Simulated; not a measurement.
# Sc2As2Cd, r2SCAN: a self-consistent calculation at fixed positions

Program: an electronic-structure code (development build), plane waves with its own PAW datasets. The cell is a known structure type with other elements put in, then strained and with its atoms displaced. It was generated, and needn't be a real material.

## Input

Lengths are in Å, energies in eV and positions fractional. Keys for the starting density, mixing and convergence are left out.

```yaml
crystal:
  lattice:
    - [4.419247, 0.007651, 0.000754]
    - [-2.202998, 3.819815, -0.008699]
    - [0.001209, -0.015406, 7.066068]
  atoms:
    - { symbol: Sc, position: [0.324711, 0.684687, 0.366524] }
    - { symbol: Sc, position: [0.690455, 0.358977, 0.640502] }
    - { symbol: As, position: [0.34899, 0.685524, 0.769446] }
    - { symbol: As, position: [0.670966, 0.338581, 0.221637] }
    - { symbol: Cd, position: [0.98501, 0.988683, 0.987197] }
kpoints:
  mp_grid: { grid: [5, 5, 3], shift: [0.5, 0.0, 0.5] }
magnetization:
  spin_polarized: false
scf:
  occupations: { method: cold, width: 0.1563 }
  lower_state_search: "off"
hamiltonian:
  pseudopotentials: { kind: paw }
  xc: r2scan
basis:
  ecutwfc: 500
```

## Result

- Free energy: -22281.7756 eV per cell, -4456.3551 eV per atom (its zero depends on the PAW datasets)
- Energy extrapolated to zero smearing: -22281.7706 eV per cell
- Valence electrons: 72
- k-points at the start of the run: 38
- Spin: not polarised

Electrons near each atom are the smooth valence density's integral over a sphere (radii in Å: Sc 1.40, As 1.40, Cd 1.40). The spheres may overlap, only waves up to 11 Å⁻¹ are summed, and the values aren't ionic charges.

| Atom | Electrons |
|---|---|
| Sc 1 | 9.45 |
| Sc 2 | 9.48 |
| As 3 | 14.23 |
| As 4 | 14.17 |
| Cd 5 | 18.58 |

Long-wave Fourier components of the smooth valence density, as its integral over the cell times exp(-iG·r), in electrons:

| h k l | d, Å | Re | Im |
|---|---|---|---|
| 0 0 1 | 7.066 | 9.79 | 1.86 |
| 1 0 0 | 3.832 | -3.05 | 2.52 |
| 0 1 0 | 3.824 | -3.05 | 2.97 |
| 1 -1 0 | 3.821 | -4.79 | -0.56 |
| 0 0 2 | 3.533 | -8.68 | 1.26 |
| 1 0 -1 | 3.371 | 7.63 | 1.68 |
| 0 1 -1 | 3.369 | 27.7 | -1.46 |
| 1 0 1 | 3.366 | 24.9 | 2.33 |
| 1 -1 1 | 3.364 | 7.74 | 1.59 |
| 1 -1 -1 | 3.357 | 27.8 | -1.47 |
| 0 1 1 | 3.357 | 7.01 | 1.00 |
| 0 1 -2 | 2.600 | 34.9 | -3.71 |
| 1 0 -2 | 2.600 | 7.48 | -1.35 |
| 1 -1 2 | 2.597 | 8.02 | 2.15 |

This state isn't known to be the ground state.
